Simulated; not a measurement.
# Zn7Ni, r2SCAN: a self-consistent calculation at fixed positions

Program: an electronic-structure code (development build), plane waves with its own PAW datasets. The cell is a crystal's, with a point defect. It was generated, and needn't be a real material.

## Input

Lengths are in Å, energies in eV and positions fractional. Keys for the starting density, mixing and convergence are left out.

```yaml
crystal:
  lattice:
    - [2.52036, 4.453999, -0.03788]
    - [-2.599856, 4.499897, 0.029293]
    - [-0.035427, -2.989202, 4.856336]
  atoms:
    - { symbol: Zn, position: [0.240709, 0.622667, 0.759117] }
    - { symbol: Zn, position: [0.897607, 0.247136, 0.794227] }
    - { symbol: Ni, position: [0.626159, 0.89363, 0.775088] }
    - { symbol: Zn, position: [0.755929, 0.374863, 0.230886] }
    - { symbol: Zn, position: [0.093244, 0.761886, 0.232987] }
    - { symbol: Zn, position: [0.391763, 0.102709, 0.247324] }
    - { symbol: Zn, position: [0.012955, 0.997642, 0.004866] }
    - { symbol: Zn, position: [0.491507, 0.520457, 0.511318] }
kpoints:
  mp_grid: { grid: [4, 4, 4], shift: [0.0, 0.0, 0.5] }
magnetization:
  spin_polarized: false
scf:
  occupations: { method: gaussian, width: 0.1024 }
  lower_state_search: "off"
hamiltonian:
  pseudopotentials: { kind: paw }
  xc: r2scan
basis:
  ecutwfc: 500
```

## Result

- Free energy: -29112.6719 eV per cell, -3639.0840 eV per atom (its zero depends on the PAW datasets)
- Energy extrapolated to zero smearing: -29112.6664 eV per cell
- Valence electrons: 102
- k-points at the start of the run: 32
- Spin: not polarised

Electrons near each atom are the smooth valence density's integral over a sphere (radii in Å: Zn 1.40, Ni 1.38). The spheres may overlap, only waves up to 11 Å⁻¹ are summed, and the values aren't ionic charges.

| Atom | Electrons |
|---|---|
| Zn 1 | 11.88 |
| Zn 2 | 12.06 |
| Ni 3 | 18.03 |
| Zn 4 | 11.78 |
| Zn 5 | 11.93 |
| Zn 6 | 11.82 |
| Zn 7 | 14.23 |
| Zn 8 | 12.76 |

Long-wave Fourier components of the smooth valence density, as its integral over the cell times exp(-iG·r), in electrons:

| h k l | d, Å | Re | Im |
|---|---|---|---|
| 0 0 1 | 4.852 | 8.45 | 5.74 |
| 0 1 0 | 4.306 | 7.08 | 5.02 |
| 1 1 -1 | 4.281 | 2.54 | 4.06 |
| 1 0 0 | 4.193 | -1.56 | 4.02 |
| 1 0 -1 | 3.811 | 28.6 | 7.31 |
| 1 1 0 | 3.809 | 18.9 | 0.43 |
| 0 1 -1 | 3.778 | 29.6 | -4.17 |
| 0 1 1 | 2.854 | 8.49 | 0.89 |
| 1 1 -2 | 2.827 | 15.0 | 0.99 |
| 1 0 1 | 2.775 | 9.64 | -1.41 |
| 1 2 -1 | 2.598 | -11.7 | 1.50 |
| 1 -1 0 | 2.559 | -7.51 | 5.17 |
| 2 1 -1 | 2.558 | -8.46 | -3.87 |
| 1 0 -2 | 2.456 | 5.72 | -4.12 |

This state isn't known to be the ground state.
